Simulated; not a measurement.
# PbO3Cr, a composed functional: a self-consistent calculation at fixed positions

Program: an electronic-structure code (development build), plane waves with its own PAW datasets. The cell is a known structure type with other elements put in, at an estimated volume. It was generated, and needn't be a real material.

## Input

Lengths are in Å, energies in eV and positions fractional. Keys for the starting density, mixing and convergence are left out.

```yaml
crystal:
  lattice:
    - [2.886266, 2.889696, 0.0]
    - [2.886266, -2.889696, 0.0]
    - [0.0, 0.0, -4.051553]
  atoms:
    - { symbol: Pb, position: [0.0, 0.0, 0.0], spin: 0.0 }
    - { symbol: O, position: [0.482, 0.038, 0.5], spin: 0.0 }
    - { symbol: O, position: [0.962, 0.518, 0.5], spin: 0.0 }
    - { symbol: O, position: [0.48, 0.52, 0.0], spin: 0.0 }
    - { symbol: Cr, position: [0.469, 0.531, 0.5], spin: 3.0 }
kpoints:
  mp_grid: { grid: [3, 3, 3], shift: [0, 0, 0] }
magnetization:
  spin_polarized: true
scf:
  occupations: { method: cold, width: 0.0699 }
hamiltonian:
  pseudopotentials: { kind: paw }
  xc:
    exchange: pbe
    correlation: pbe
    exx: { coeff: 0.212, omega: 0.339 }
basis:
  ecutwfc: 420
```

## Result

The hybrid ran on the mesh above. Its free energy and density were then corrected to a 5×5×5 mesh, by adding the change that a PBE run showed between the two meshes.

- Free energy: -16986.7981 eV per cell, -3397.3596 eV per atom (its zero depends on the PAW datasets)
- Valence electrons: 46
- Spin: collinear
- Total spin moment of the cell: about 2.0 μB

Electrons near each atom are the smooth valence density's integral over a sphere (radii in Å: Pb 1.40, O 0.95, Cr 1.40). The spheres may overlap, only waves up to 11 Å⁻¹ are summed, and the values aren't ionic charges. The spin moments are the program's own, from other spheres that don't overlap.

| Atom | Electrons | Spin moment, μB |
|---|---|---|
| Pb 1 | 11.66 | -0.03 |
| O 2 | 5.60 | -0.11 |
| O 3 | 5.61 | -0.07 |
| O 4 | 5.61 | -0.14 |
| Cr 5 | 13.54 | 2.02 |

Long-wave Fourier components of the smooth valence density, as the integral over the cell of the density times exp(-iG·r), in electrons:

| h k l | d, Å | Re | Im |
|---|---|---|---|
| 0 1 0 | 4.084 | -6.31 | 2.08 |
| 1 0 0 | 4.084 | -6.27 | -2.07 |
| 0 0 1 | 4.052 | -6.46 | 0.00 |
| 1 -1 0 | 2.890 | 11.3 | 1.43 |
| 1 1 0 | 2.886 | 11.7 | 0.00 |
| 0 1 1 | 2.876 | 11.6 | -0.63 |
| 0 1 -1 | 2.876 | 11.6 | -0.63 |
| 1 0 1 | 2.876 | 11.6 | 0.63 |
| 1 0 -1 | 2.876 | 11.6 | 0.63 |
| 1 -1 1 | 2.353 | 8.94 | 0.55 |
| 1 -1 -1 | 2.353 | 8.94 | 0.55 |
| 1 1 1 | 2.351 | 8.88 | 0.00 |
| 1 1 -1 | 2.351 | 8.88 | 0.00 |
| 0 2 0 | 2.042 | 19.4 | -5.42 |

This state isn't known to be the ground state. The atoms' spin moments are those before the correction to the finer mesh. A hybrid can settle in a wrong state on a partly filled d or f shell, so these values are doubtful.
